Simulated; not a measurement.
# Ba4Cr2Mo2O12, PBE +U: a self-consistent calculation at fixed positions

Program: an electronic-structure code (development build), plane waves with its own PAW datasets. The cell is a known structure type with other elements put in, at an estimated volume. It was generated, and needn't be a real material.

## Input

Lengths are in Å, energies in eV and positions fractional. Keys for the starting density, mixing and convergence are left out.

```yaml
crystal:
  lattice:
    - [3.99463895, 7.9892779, 3.99463895]
    - [3.99463895, 0.0, 3.99463895]
    - [-3.99463895, 0.0, 3.99463895]
  atoms:
    - { symbol: Ba, position: [0.25, 0.25, 0.0], spin: 0.0 }
    - { symbol: Ba, position: [0.75, 0.25, 0.5], spin: 0.0 }
    - { symbol: Ba, position: [0.25, 0.75, 0.5], spin: 0.0 }
    - { symbol: Ba, position: [0.75, 0.75, 0.0], spin: 0.0 }
    - { symbol: Cr, position: [0.0, 0.5, 0.5], spin: 3.0 }
    - { symbol: Cr, position: [0.5, 0.5, 0.0], spin: 3.0 }
    - { symbol: Mo, position: [0.0, 0.0, 0.0], spin: -2.0 }
    - { symbol: Mo, position: [0.5, 0.0, 0.5], spin: -2.0 }
    - { symbol: O, position: [0.0, 0.2432, 0.7568], spin: 0.0 }
    - { symbol: O, position: [0.5, 0.2432, 0.2568], spin: 0.0 }
    - { symbol: O, position: [0.2432, 0.7568, 0.0], spin: 0.0 }
    - { symbol: O, position: [0.7432, 0.7568, 0.5], spin: 0.0 }
    - { symbol: O, position: [0.0, 0.7568, 0.2432], spin: 0.0 }
    - { symbol: O, position: [0.5, 0.7568, 0.7432], spin: 0.0 }
    - { symbol: O, position: [0.2568, 0.2432, 0.5], spin: 0.0 }
    - { symbol: O, position: [0.7568, 0.2432, 0.0], spin: 0.0 }
    - { symbol: O, position: [0.0, 0.2432, 0.2432], spin: 0.0 }
    - { symbol: O, position: [0.5, 0.2432, 0.7432], spin: 0.0 }
    - { symbol: O, position: [0.0, 0.7568, 0.7568], spin: 0.0 }
    - { symbol: O, position: [0.5, 0.7568, 0.2568], spin: 0.0 }
kpoints:
  mp_grid: { grid: [3, 4, 3], shift: [0.5, 0.5, 0.0] }
magnetization:
  spin_polarized: true
scf:
  occupations: { method: fermi_dirac, width: 0.0388 }
hamiltonian:
  pseudopotentials: { kind: paw }
  xc: pbe
  hubbard:
    projectors: all-electron-ortho-atomic
    sites:
      - { species: Cr, l: d, u_eff: 2.78 }
      - { species: Mo, l: d, u_eff: 2.85 }
basis:
  ecutwfc: 420
```

## Result

- Free energy: -47283.3380 eV per cell, -2364.1669 eV per atom (its zero depends on the PAW datasets)
- Energy extrapolated to zero smearing: -47283.3313 eV per cell
- Valence electrons: 168
- k-points at the start of the run: 12
- Spin: collinear
- Total spin moment of the cell: about 4.0 μB

Electrons near each atom are the smooth valence density's integral over a sphere (radii in Å: Ba 1.40, Cr 1.40, Mo 1.40, O 0.95). The spheres may overlap, only waves up to 11 Å⁻¹ are summed, and the values aren't ionic charges. The spin moments are the program's own, from other spheres that don't overlap.

| Atom | Electrons | Spin moment, μB |
|---|---|---|
| Ba 1 | 7.45 | 0.00 |
| Ba 2 | 7.45 | 0.00 |
| Ba 3 | 7.45 | 0.00 |
| Ba 4 | 7.45 | 0.00 |
| Cr 5 | 13.61 | 2.38 |
| Cr 6 | 13.61 | 2.38 |
| Mo 7 | 13.63 | -0.48 |
| Mo 8 | 13.63 | -0.48 |
| O 9 | 5.74 | 0.00 |
| O 10 | 5.74 | 0.00 |
| O 11 | 5.74 | 0.00 |
| O 12 | 5.74 | 0.00 |
| O 13 | 5.74 | 0.00 |
| O 14 | 5.74 | 0.00 |
| O 15 | 5.74 | 0.00 |
| O 16 | 5.74 | 0.00 |
| O 17 | 5.74 | 0.00 |
| O 18 | 5.74 | 0.00 |
| O 19 | 5.74 | 0.00 |
| O 20 | 5.74 | 0.00 |

Long-wave Fourier components of the smooth valence density, as its integral over the cell times exp(-iG·r), in electrons:

| h k l | d, Å | Re | Im |
|---|---|---|---|
| 0 1 0 | 4.613 | 0.71 | 0.00 |
| 1 0 1 | 4.613 | 0.75 | 0.00 |
| 1 0 -1 | 4.613 | 0.75 | 0.00 |
| 2 1 0 | 4.613 | 0.75 | 0.00 |
| 1 1 1 | 3.995 | 40.2 | 0.00 |
| 1 1 -1 | 3.995 | 40.2 | 0.00 |
| 2 0 0 | 3.995 | 40.2 | 0.00 |
| 3 1 1 | 2.825 | 27.0 | 0.00 |
| 3 1 -1 | 2.825 | 27.0 | 0.00 |
| 0 0 2 | 2.825 | 27.0 | 0.00 |
| 1 -1 1 | 2.825 | 26.7 | 0.00 |
| 1 -1 -1 | 2.825 | 26.7 | 0.00 |
| 2 2 0 | 2.825 | 26.7 | 0.00 |
| 0 1 2 | 2.409 | -4.77 | 0.00 |

This state isn't known to be the ground state.
